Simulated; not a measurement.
# SeH2, r2SCAN: a self-consistent calculation at fixed positions

Program: an electronic-structure code (development build), plane waves with its own PAW datasets. The system is an isolated atom, molecule or cluster in a periodic box.

## Input

Lengths are in Å, energies in eV and positions fractional. Keys for the starting density, mixing and convergence are left out.

```yaml
crystal:
  lattice:
    - [8.540259, 0.0, 0.0]
    - [0.0, 9.611106, 0.0]
    - [0.0, 0.0, 8.951193]
  atoms:
    - { symbol: Se, position: [0.454709842, 0.566023249, 0.433834881] }
    - { symbol: H, position: [0.459096042, 0.404047133, 0.437853534] }
    - { symbol: H, position: [0.545290158, 0.595952867, 0.566165119] }
kpoints:
  mp_grid: { grid: [1, 1, 1], shift: [0.0, 0.0, 0.0] }
magnetization:
  spin_polarized: false
scf:
  occupations: { method: methfessel_paxton, width: 0.1949 }
  lower_state_search: "off"
hamiltonian:
  pseudopotentials: { kind: paw }
  xc: r2scan
basis:
  ecutwfc: 500
```

## Result

- Free energy: -5509.7073 eV per cell, -1836.5691 eV per atom (its zero depends on the PAW datasets)
- Energy extrapolated to zero smearing: -5509.7073 eV per cell
- Valence electrons: 18
- k-points at the start of the run: 1
- Spin: not polarised

Electrons near each atom are the smooth valence density's integral over a sphere (radii in Å: Se 1.40, H 0.66). The spheres may overlap, only waves up to 11 Å⁻¹ are summed, and the values aren't ionic charges.

| Atom | Electrons |
|---|---|
| Se 1 | 15.24 |
| H 2 | 0.63 |
| H 3 | 0.72 |

Long-wave Fourier components of the smooth valence density, as its integral over the cell times exp(-iG·r), in electrons:

| h k l | d, Å | Re | Im |
|---|---|---|---|
| 0 1 0 | 9.611 | -15.6 | 6.22 |
| 0 0 1 | 8.951 | -15.6 | -6.16 |
| 1 0 0 | 8.540 | -16.2 | -4.24 |
| 0 1 1 | 6.550 | 15.6 | 0.01 |
| 0 1 -1 | 6.550 | 11.5 | -10.8 |
| 1 1 0 | 6.384 | 15.6 | -1.90 |
| 1 -1 0 | 6.384 | 12.7 | 9.34 |
| 1 0 1 | 6.179 | 12.4 | 9.33 |
| 1 0 -1 | 6.179 | 15.8 | -1.88 |
| 1 1 1 | 5.198 | -13.9 | -3.93 |
| 1 1 -1 | 5.198 | -13.2 | 7.15 |
| 1 -1 1 | 5.198 | -7.74 | -12.5 |
| 1 -1 -1 | 5.198 | -14.4 | -3.86 |
| 0 2 0 | 4.806 | 9.84 | -10.1 |

This state isn't known to be the ground state.
